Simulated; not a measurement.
# Ni4B4, r2SCAN: a self-consistent calculation at fixed positions

Program: an electronic-structure code (development build), plane waves with its own PAW datasets. The cell is a known structure type with other elements put in, then strained and with its atoms displaced. It was generated, and needn't be a real material.

## Input

Lengths are in Å, energies in eV and positions fractional. Keys for the starting density, mixing and convergence are left out.

```yaml
crystal:
  lattice:
    - [4.007644, 0.077345, 0.077353]
    - [0.077008, 3.964972, 0.011363]
    - [1.978181, 0.048942, 4.270985]
  atoms:
    - { symbol: Ni, position: [0.221868, 0.880786, 0.052444] }
    - { symbol: Ni, position: [0.30957, 0.33829, 0.433836] }
    - { symbol: Ni, position: [0.832875, 0.152199, 0.908314] }
    - { symbol: Ni, position: [0.707118, 0.656316, 0.559107] }
    - { symbol: B, position: [0.214402, 0.884494, 0.586195] }
    - { symbol: B, position: [0.340213, 0.409788, 0.874831] }
    - { symbol: B, position: [0.801307, 0.156936, 0.385634] }
    - { symbol: B, position: [0.700011, 0.644719, 0.092463] }
kpoints:
  mp_grid: { grid: [5, 5, 4], shift: [0.0, 0.0, 0.0] }
magnetization:
  spin_polarized: false
scf:
  occupations: { method: methfessel_paxton, width: 0.0761 }
  lower_state_search: "off"
hamiltonian:
  pseudopotentials: { kind: paw }
  xc: r2scan
basis:
  ecutwfc: 500
```

## Result

- Free energy: -24005.5732 eV per cell, -3000.6966 eV per atom (its zero depends on the PAW datasets)
- Energy extrapolated to zero smearing: -24005.5732 eV per cell
- Valence electrons: 84
- k-points at the start of the run: 51
- Spin: not polarised

Electrons near each atom are the smooth valence density's integral over a sphere (radii in Å: Ni 1.38, B 1.15). The spheres may overlap, only waves up to 11 Å⁻¹ are summed, and the values aren't ionic charges.

| Atom | Electrons |
|---|---|
| Ni 1 | 18.56 |
| Ni 2 | 18.64 |
| Ni 3 | 18.63 |
| Ni 4 | 18.63 |
| B 5 | 3.02 |
| B 6 | 2.97 |
| B 7 | 2.91 |
| B 8 | 2.75 |

Long-wave Fourier components of the smooth valence density, as the integral over the cell of the density times exp(-iG·r), in electrons:

| h k l | d, Å | Re | Im |
|---|---|---|---|
| 0 0 1 | 4.232 | -1.09 | 2.84 |
| 0 1 0 | 3.963 | 3.19 | -2.21 |
| 1 0 1 | 3.639 | -3.08 | 0.24 |
| 1 0 0 | 3.603 | 0.08 | -1.12 |
| 0 1 1 | 2.899 | 26.6 | 0.82 |
| 0 1 -1 | 2.886 | 26.3 | -0.93 |
| 1 1 1 | 2.731 | 37.4 | -2.49 |
| 1 1 0 | 2.710 | 8.41 | -6.19 |
| 1 -1 1 | 2.632 | -38.2 | 0.39 |
| 1 -1 0 | 2.623 | 13.1 | -0.89 |
| 1 0 2 | 2.321 | -1.95 | -1.10 |
| 1 0 -1 | 2.292 | 28.8 | -5.53 |
| 0 0 2 | 2.116 | 29.1 | 4.08 |
| 1 1 2 | 2.026 | -16.0 | -0.30 |

This state isn't known to be the ground state. Spin polarisation was switched off, and a magnetic state may lie much lower.
